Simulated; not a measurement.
# Mn4Ge2, PBE: a self-consistent calculation at fixed positions

Program: an electronic-structure code (development build), plane waves with its own PAW datasets. The cell is a known structure type with other elements put in, then strained and with its atoms displaced. It was generated, and needn't be a real material.

## Input

Lengths are in Å, energies in eV and positions fractional. Keys for the starting density, mixing and convergence are left out.

```yaml
crystal:
  lattice:
    - [3.81979, -0.00107, 0.001379]
    - [-0.00107, 3.819924, -0.001428]
    - [0.002276, -0.002357, 6.303581]
  atoms:
    - { symbol: Mn, position: [0.769351, 0.242377, 0.488453] }
    - { symbol: Mn, position: [0.279124, 0.75501, 0.503959] }
    - { symbol: Ge, position: [0.23998, 0.256705, 0.742172] }
    - { symbol: Ge, position: [0.755169, 0.790169, 0.259514] }
    - { symbol: Mn, position: [0.235981, 0.258991, 0.159832] }
    - { symbol: Mn, position: [0.755441, 0.734654, 0.838382] }
kpoints:
  mp_grid: { grid: [5, 5, 3], shift: [0.5, 0.5, 0.0] }
magnetization:
  spin_polarized: false
scf:
  occupations: { method: fermi_dirac }
  lower_state_search: "off"
hamiltonian:
  pseudopotentials: { kind: paw }
  xc: pbe
basis:
  ecutwfc: 420
```

## Result

- Free energy: -24182.3093 eV per cell, -4030.3849 eV per atom (its zero depends on the PAW datasets)
- Energy extrapolated to zero smearing: -24182.0801 eV per cell
- Valence electrons: 88
- k-points at the start of the run: 38
- Spin: not polarised

Electrons near each atom are the smooth valence density's integral over a sphere (radii in Å: Mn 1.40, Ge 1.40). The spheres may overlap, only waves up to 11 Å⁻¹ are summed, and the values aren't ionic charges.

| Atom | Electrons |
|---|---|
| Mn 1 | 14.81 |
| Mn 2 | 14.76 |
| Ge 3 | 13.23 |
| Ge 4 | 13.32 |
| Mn 5 | 14.18 |
| Mn 6 | 14.15 |

Long-wave Fourier components of the smooth valence density, as its integral over the cell times exp(-iG·r), in electrons:

| h k l | d, Å | Re | Im |
|---|---|---|---|
| 0 0 1 | 6.304 | -14.2 | -0.56 |
| 0 1 0 | 3.820 | 1.42 | -0.37 |
| 1 0 0 | 3.820 | 1.78 | 0.17 |
| 0 1 -1 | 3.268 | -2.29 | 3.14 |
| 1 0 1 | 3.268 | 4.17 | -0.61 |
| 0 1 1 | 3.266 | -1.52 | -3.62 |
| 1 0 -1 | 3.266 | -1.49 | 0.07 |
| 0 0 2 | 3.152 | -7.71 | 1.13 |
| 1 -1 0 | 2.702 | 17.9 | 6.22 |
| 1 1 0 | 2.700 | -17.9 | -1.35 |
| 1 -1 1 | 2.484 | 29.7 | -2.36 |
| 1 -1 -1 | 2.482 | 23.3 | -3.68 |
| 1 1 -1 | 2.482 | -29.4 | 2.84 |
| 1 1 1 | 2.482 | -23.7 | 1.17 |

This state isn't known to be the ground state.
